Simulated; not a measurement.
# Ni, a composed functional: a self-consistent calculation at fixed positions

Program: an electronic-structure code (development build), plane waves with its own PAW datasets. The cell is a known structure type with other elements put in, then strained and with its atoms displaced. It was generated, and needn't be a real material.

## Input

Lengths are in Å, energies in eV and positions fractional. Keys for the starting density, mixing and convergence are left out.

```yaml
crystal:
  lattice:
    - [0.000628, 1.743952, 1.740439]
    - [1.733419, 0.00452, 1.736547]
    - [1.736759, 1.7434, 0.00118]
  atoms:
    - { symbol: Ni, position: [0.013385, 0.080775, 0.920485] }
kpoints:
  mp_grid: { grid: [9, 9, 9], shift: [0.0, 0.0, 0.5] }
magnetization:
  spin_polarized: false
scf:
  occupations: { method: gaussian, width: 0.021 }
  lower_state_search: "off"
hamiltonian:
  pseudopotentials: { kind: paw }
  xc: { exchange: r2scan, correlation: pbe }
basis:
  ecutwfc: 500
```

## Result

- Free energy: -5844.5633 eV per cell, -5844.5633 eV per atom (its zero depends on the PAW datasets)
- Energy extrapolated to zero smearing: -5844.5628 eV per cell
- Valence electrons: 18
- k-points at the start of the run: 365
- Spin: not polarised

Electrons near each atom are the smooth valence density's integral over a sphere (radii in Å: Ni 1.38). The spheres may overlap, only waves up to 11 Å⁻¹ are summed, and the values aren't ionic charges.

| Atom | Electrons |
|---|---|
| Ni 1 | 18.15 |

Long-wave Fourier components of the smooth valence density, as its integral over the cell times exp(-iG·r), in electrons:

| h k l | d, Å | Re | Im |
|---|---|---|---|
| 1 1 1 | 2.009 | 10.5 | -0.96 |
| 1 0 0 | 2.008 | 10.5 | -0.88 |
| 0 0 1 | 2.007 | 9.21 | 5.03 |
| 0 1 0 | 2.002 | 9.15 | -5.09 |
| 1 0 1 | 1.741 | 8.45 | 3.73 |
| 1 1 0 | 1.738 | 7.65 | -5.14 |
| 0 1 1 | 1.735 | 9.21 | -0.07 |
| 2 1 1 | 1.232 | 5.81 | -1.03 |
| 1 1 2 | 1.230 | 5.41 | 2.33 |
| 1 0 -1 | 1.229 | 4.90 | -3.24 |
| 0 1 -1 | 1.228 | 3.14 | -4.96 |
| 1 -1 0 | 1.228 | 5.35 | 2.41 |
| 1 2 1 | 1.227 | 4.84 | -3.30 |
| 2 1 2 | 1.051 | 4.11 | 1.38 |

This state isn't known to be the ground state.
